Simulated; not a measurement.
# Na2Se, PBE: a self-consistent calculation at fixed positions

Program: an electronic-structure code (development build), plane waves with its own PAW datasets. The cell is a known structure type with other elements put in, at an estimated volume. It was generated, and needn't be a real material.

## Input

Lengths are in Å, energies in eV and positions fractional. Keys for the starting density, mixing and convergence are left out.

```yaml
crystal:
  lattice:
    - [0.0, 3.558044, 3.558044]
    - [3.558044, 0.0, 3.558044]
    - [3.558044, 3.558044, 0.0]
  atoms:
    - { symbol: Na, position: [0.25, 0.25, 0.25] }
    - { symbol: Na, position: [0.75, 0.75, 0.75] }
    - { symbol: Se, position: [0.0, 0.0, 0.0] }
kpoints:
  mp_grid: { grid: [5, 5, 5], shift: [0.0, 0.0, 0.0] }
magnetization:
  spin_polarized: false
scf:
  occupations: { method: gaussian, width: 0.2107 }
  lower_state_search: "off"
hamiltonian:
  pseudopotentials: { kind: paw }
  xc: pbe
basis:
  ecutwfc: 420
```

## Result

- Free energy: -8445.0569 eV per cell, -2815.0190 eV per atom (its zero depends on the PAW datasets)
- Energy extrapolated to zero smearing: -8445.0569 eV per cell
- Valence electrons: 34
- k-points at the start of the run: 10
- Spin: not polarised

Electrons near each atom are the smooth valence density's integral over a sphere (radii in Å: Na 1.40, Se 1.40). The spheres may overlap, only waves up to 11 Å⁻¹ are summed, and the values aren't ionic charges.

| Atom | Electrons |
|---|---|
| Na 1 | 8.23 |
| Na 2 | 8.23 |
| Se 3 | 15.00 |

Long-wave Fourier components of the smooth valence density, as its integral over the cell times exp(-iG·r), in electrons:

| h k l | d, Å | Re | Im |
|---|---|---|---|
| 0 0 1 | 4.109 | 13.0 | 0.00 |
| 0 1 0 | 4.109 | 13.0 | 0.00 |
| 1 0 0 | 4.109 | 13.0 | 0.00 |
| 1 1 1 | 4.109 | 13.0 | 0.00 |
| 0 1 1 | 3.558 | -2.02 | 0.00 |
| 1 0 1 | 3.558 | -2.02 | 0.00 |
| 1 1 0 | 3.558 | -2.02 | 0.00 |
| 1 1 2 | 2.516 | 21.8 | 0.00 |
| 1 2 1 | 2.516 | 21.8 | 0.00 |
| 1 -1 0 | 2.516 | 21.8 | 0.00 |
| 2 1 1 | 2.516 | 21.8 | 0.00 |
| 0 1 -1 | 2.516 | 21.8 | 0.00 |
| 1 0 -1 | 2.516 | 21.8 | 0.00 |
| 0 1 2 | 2.146 | 8.21 | 0.00 |

This state isn't known to be the ground state.
